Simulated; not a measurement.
# Cl6Si2, a composed functional: a self-consistent calculation at fixed positions

Program: an electronic-structure code (development build), plane waves with its own PAW datasets. The cell is a known structure type with other elements put in, at an estimated volume. It was generated, and needn't be a real material.

## Input

Lengths are in Å, energies in eV and positions fractional. Keys for the starting density, mixing and convergence are left out.

```yaml
crystal:
  lattice:
    - [3.202365, 5.522676, 0.0]
    - [3.202365, -5.522676, 0.0]
    - [2.298662, 0.0, -6.87477]
  atoms:
    - { symbol: Cl, position: [0.7416, 0.7416, 0.7428] }
    - { symbol: Cl, position: [0.2584, 0.2584, 0.2572] }
    - { symbol: Cl, position: [0.42083, 0.10837, 0.7701] }
    - { symbol: Cl, position: [0.89163, 0.57917, 0.2299] }
    - { symbol: Cl, position: [0.57917, 0.89163, 0.2299] }
    - { symbol: Cl, position: [0.10837, 0.42083, 0.7701] }
    - { symbol: Si, position: [0.4523, 0.4523, 0.6622] }
    - { symbol: Si, position: [0.5477, 0.5477, 0.3378] }
kpoints:
  mp_grid: { grid: [2, 2, 2], shift: [0, 0, 0] }
magnetization:
  spin_polarized: false
scf:
  occupations: { method: cold, width: 0.0121 }
hamiltonian:
  pseudopotentials: { kind: paw }
  xc: { exchange: pbesol, correlation: pbesol, exx: { coeff: 0.328 } }
basis:
  ecutwfc: 420
```

## Result

The hybrid ran on the mesh above. Its free energy and density were then corrected to a 4×4×3 mesh, by adding the change that a PBEsol run showed between the two meshes.

- Free energy: -7678.7024 eV per cell, -959.8378 eV per atom (its zero depends on the PAW datasets)
- Valence electrons: 50
- k-points at the start of the run: 6
- Spin: not polarised

Electrons near each atom are the smooth valence density's integral over a sphere (radii in Å: Cl 1.28, Si 1.40). The spheres may overlap, only waves up to 11 Å⁻¹ are summed, and the values aren't ionic charges.

| Atom | Electrons |
|---|---|
| Cl 1 | 6.24 |
| Cl 2 | 6.24 |
| Cl 3 | 6.24 |
| Cl 4 | 6.24 |
| Cl 5 | 6.24 |
| Cl 6 | 6.24 |
| Si 7 | 3.94 |
| Si 8 | 3.94 |

Long-wave Fourier components of the smooth valence density, as its integral over the cell times exp(-iG·r), in electrons:

| h k l | d, Å | Re | Im |
|---|---|---|---|
| 0 0 1 | 6.875 | -0.62 | 0.00 |
| 1 -1 0 | 5.523 | 7.74 | 0.00 |
| 0 1 0 | 5.322 | -6.41 | 0.00 |
| 1 0 0 | 5.322 | -6.41 | 0.00 |
| 0 1 1 | 4.922 | 4.40 | 0.00 |
| 1 0 1 | 4.922 | 4.40 | 0.00 |
| 1 -1 1 | 4.306 | -3.41 | 0.00 |
| 1 -1 -1 | 4.306 | -3.41 | 0.00 |
| 0 1 -1 | 3.736 | -0.18 | 0.00 |
| 1 0 -1 | 3.736 | -0.18 | 0.00 |
| 0 0 2 | 3.437 | -25.0 | 0.00 |
| 0 1 2 | 3.341 | 4.51 | 0.00 |
| 1 0 2 | 3.341 | 4.51 | 0.00 |
| 1 1 1 | 3.175 | -5.52 | 0.00 |

This state isn't known to be the ground state.
